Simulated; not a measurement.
# Cd3Nb, a composed functional: a self-consistent calculation at fixed positions

Program: an electronic-structure code (development build), plane waves with its own PAW datasets. The cell is a slab in vacuum. It was generated, and needn't be a real material.

## Input

Lengths are in Å, energies in eV and positions fractional. Keys for the starting density, mixing and convergence are left out.

```yaml
crystal:
  lattice:
    - [4.182422, 0.0, 0.0]
    - [-0.170545, -4.025375, 0.0]
    - [0.0, 0.0, 19.17271501]
  atoms:
    - { symbol: Cd, position: [0.553577, 0.992496, 0.55666164] }
    - { symbol: Cd, position: [0.069965, 0.498114, 0.55042562] }
    - { symbol: Cd, position: [0.487959, 0.506304, 0.44333836] }
    - { symbol: Nb, position: [0.964989, 0.965442, 0.45725087] }
kpoints:
  mp_grid: { grid: [4, 5, 1], shift: [0.5, 0.5, 0.0] }
magnetization:
  spin_polarized: false
scf:
  occupations: { method: gaussian, width: 0.04 }
  lower_state_search: "off"
hamiltonian:
  pseudopotentials: { kind: paw }
  xc:
    exchange: { pbe: { weight: 1.0, kappa: 1.24, mu: 0.2757 } }
    correlation: { pbe: { weight: 1.0, beta: 0.0493 } }
efield:
  axis: 3
  dipole_correction: true
basis:
  ecutwfc: 420
```

## Result

- Free energy: -29541.4087 eV per cell, -7385.3522 eV per atom (its zero depends on the PAW datasets)
- Energy extrapolated to zero smearing: -29541.4066 eV per cell
- Valence electrons: 73
- k-points at the start of the run: 10
- Spin: not polarised

Electrons near each atom are the smooth valence density's integral over a sphere (radii in Å: Cd 1.40, Nb 1.40). The spheres may overlap, only waves up to 11 Å⁻¹ are summed, and the values aren't ionic charges.

| Atom | Electrons |
|---|---|
| Cd 1 | 18.94 |
| Cd 2 | 18.99 |
| Cd 3 | 18.96 |
| Nb 4 | 11.33 |

Long-wave Fourier components of the smooth valence density, as the integral over the cell of the density times exp(-iG·r), in electrons:

| h k l | d, Å | Re | Im |
|---|---|---|---|
| 0 0 1 | 19.173 | -68.1 | 2.75 |
| 0 0 2 | 9.586 | 54.7 | -5.10 |
| 0 0 3 | 6.391 | -35.7 | 6.71 |
| 0 0 4 | 4.793 | 14.8 | -7.38 |
| 1 0 0 | 4.179 | -7.80 | -0.76 |
| 1 0 1 | 4.083 | 7.22 | 3.34 |
| 1 0 -1 | 4.083 | 6.50 | -1.85 |
| 0 1 0 | 4.025 | -7.22 | 3.10 |
| 0 1 1 | 3.939 | 7.21 | 0.96 |
| 0 1 -1 | 3.939 | 6.21 | -6.80 |
| 0 0 5 | 3.834 | 4.54 | 7.07 |
| 1 0 2 | 3.831 | -4.99 | -5.45 |
| 1 0 -2 | 3.831 | -3.54 | 4.06 |
| 0 1 2 | 3.711 | -6.19 | -4.46 |

This state isn't known to be the ground state.
